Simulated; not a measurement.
# Gd3Pd7Ga4, r2SCAN: a self-consistent calculation at fixed positions

Program: an electronic-structure code (development build), plane waves with its own PAW datasets. The cell is a crystal's, with a point defect. It was generated, and needn't be a real material.

## Input

Lengths are in Å, energies in eV and positions fractional. Keys for the starting density, mixing and convergence are left out.

```yaml
crystal:
  lattice:
    - [0.005297, 4.102494, 5.2e-05]
    - [7.864864, -2.041082, 0.005097]
    - [-2.232912, 2.048265, -7.82107]
  atoms:
    - { symbol: Gd, position: [0.605061, 0.653983, 0.335153] }
    - { symbol: Gd, position: [0.334187, 0.309523, 0.658708] }
    - { symbol: Gd, position: [0.974859, 0.01072, 0.053863] }
    - { symbol: Pd, position: [0.608687, 0.300343, 0.245854] }
    - { symbol: Pd, position: [0.476651, 0.739381, 0.775363] }
    - { symbol: Pd, position: [0.303783, 0.956708, 0.355255] }
    - { symbol: Pd, position: [0.743915, 0.05651, 0.598903] }
    - { symbol: Ga, position: [0.1051, 0.397916, 0.093729] }
    - { symbol: Pd, position: [0.839571, 0.5964, 0.914027] }
    - { symbol: Pd, position: [0.020091, 0.495155, 0.504162] }
    - { symbol: Ga, position: [0.338371, 0.738721, 0.056086] }
    - { symbol: Pd, position: [0.598939, 0.27066, 0.937893] }
    - { symbol: Ga, position: [0.112682, 0.770605, 0.627291] }
    - { symbol: Ga, position: [0.959982, 0.18147, 0.407897] }
kpoints:
  mp_grid: { grid: [5, 3, 3], shift: [0.5, 0.0, 0.5] }
magnetization:
  spin_polarized: false
scf:
  occupations: { method: gaussian, width: 0.1319 }
  lower_state_search: standard
hamiltonian:
  pseudopotentials: { kind: paw }
  xc: r2scan
basis:
  ecutwfc: 500
```

## Result

- Free energy: -92082.1226 eV per cell, -6577.2945 eV per atom (its zero depends on the PAW datasets)
- Energy extrapolated to zero smearing: -92082.0698 eV per cell
- Valence electrons: 232
- k-points at the start of the run: 23
- Spin: not polarised

Electrons near each atom are the smooth valence density's integral over a sphere (radii in Å: Gd 1.40, Pd 1.40, Ga 1.40). The spheres may overlap, only waves up to 11 Å⁻¹ are summed, and the values aren't ionic charges.

| Atom | Electrons |
|---|---|
| Gd 1 | 15.94 |
| Gd 2 | 15.96 |
| Gd 3 | 15.86 |
| Pd 4 | 17.62 |
| Pd 5 | 17.59 |
| Pd 6 | 17.43 |
| Pd 7 | 17.66 |
| Ga 8 | 12.46 |
| Pd 9 | 17.45 |
| Pd 10 | 17.71 |
| Ga 11 | 12.52 |
| Pd 12 | 17.53 |
| Ga 13 | 12.67 |
| Ga 14 | 12.99 |

Long-wave Fourier components of the smooth valence density, as its integral over the cell times exp(-iG·r), in electrons:

| h k l | d, Å | Re | Im |
|---|---|---|---|
| 0 0 1 | 7.820 | -6.64 | -2.86 |
| 0 1 0 | 7.563 | -10.0 | -5.07 |
| 0 1 -1 | 6.386 | 3.50 | 9.96 |
| 0 1 1 | 4.814 | -25.0 | -1.72 |
| 0 1 -2 | 3.945 | 10.2 | 0.96 |
| 0 0 2 | 3.910 | 18.5 | -0.38 |
| 1 0 0 | 3.908 | -3.10 | 5.07 |
| 1 -1 1 | 3.904 | 1.95 | -13.8 |
| 0 2 -1 | 3.845 | -22.5 | 23.0 |
| 0 2 0 | 3.782 | -22.3 | -5.71 |
| 1 0 1 | 3.776 | -9.16 | 5.66 |
| 1 -1 0 | 3.772 | -16.7 | 0.69 |
| 1 0 -1 | 3.270 | -7.89 | 10.5 |
| 1 -1 2 | 3.267 | 9.98 | 8.10 |

This state isn't known to be the ground state.
